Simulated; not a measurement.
# Pd4Zr2, PBE: a self-consistent calculation at fixed positions

Program: an electronic-structure code (development build), plane waves with its own PAW datasets. The cell is a known structure type with other elements put in, at an estimated volume. It was generated, and needn't be a real material.

## Input

Lengths are in Å, energies in eV and positions fractional. Keys for the starting density, mixing and convergence are left out.

```yaml
crystal:
  lattice:
    - [0.0, 3.60812, 3.60812]
    - [3.60812, 0.0, 3.60812]
    - [3.60812, 3.60812, 0.0]
  atoms:
    - { symbol: Pd, position: [0.5, 0.5, 0.5] }
    - { symbol: Pd, position: [0.0, 0.5, 0.5] }
    - { symbol: Pd, position: [0.5, 0.5, 0.0] }
    - { symbol: Pd, position: [0.5, 0.0, 0.5] }
    - { symbol: Zr, position: [0.125, 0.125, 0.125] }
    - { symbol: Zr, position: [0.875, 0.875, 0.875] }
kpoints:
  mp_grid: { grid: [4, 4, 4], shift: [0.0, 0.0, 0.0] }
magnetization:
  spin_polarized: false
scf:
  occupations: { method: fermi_dirac }
  lower_state_search: "off"
hamiltonian:
  pseudopotentials: { kind: paw }
  xc: pbe
basis:
  ecutwfc: 420
```

## Result

- Free energy: -36261.4383 eV per cell, -6043.5730 eV per atom (its zero depends on the PAW datasets)
- Energy extrapolated to zero smearing: -36261.3412 eV per cell
- Valence electrons: 96
- k-points at the start of the run: 8
- Spin: not polarised

Electrons near each atom are the smooth valence density's integral over a sphere (radii in Å: Pd 1.40, Zr 1.40). The spheres may overlap, only waves up to 11 Å⁻¹ are summed, and the values aren't ionic charges.

| Atom | Electrons |
|---|---|
| Pd 1 | 17.75 |
| Pd 2 | 17.75 |
| Pd 3 | 17.75 |
| Pd 4 | 17.75 |
| Zr 5 | 10.05 |
| Zr 6 | 10.05 |

Long-wave Fourier components of the smooth valence density, as the integral over the cell of the density times exp(-iG·r), in electrons:

| h k l | d, Å | Re | Im |
|---|---|---|---|
| 0 0 1 | 4.166 | -17.1 | 0.00 |
| 0 1 0 | 4.166 | -17.1 | 0.00 |
| 1 0 0 | 4.166 | -17.1 | 0.00 |
| 1 1 1 | 4.166 | 17.1 | 0.00 |
| 0 1 -1 | 2.551 | 9.45 | 0.00 |
| 1 0 -1 | 2.551 | 9.45 | 0.00 |
| 1 1 2 | 2.551 | -9.45 | 0.00 |
| 1 2 1 | 2.551 | -9.45 | 0.00 |
| 1 -1 0 | 2.551 | 9.45 | 0.00 |
| 2 1 1 | 2.551 | -9.45 | 0.00 |
| 0 1 2 | 2.176 | -21.8 | 0.00 |
| 0 2 1 | 2.176 | -21.8 | 0.00 |
| 1 0 2 | 2.176 | -21.8 | 0.00 |
| 1 1 -1 | 2.176 | 21.8 | 0.00 |

This state isn't known to be the ground state.
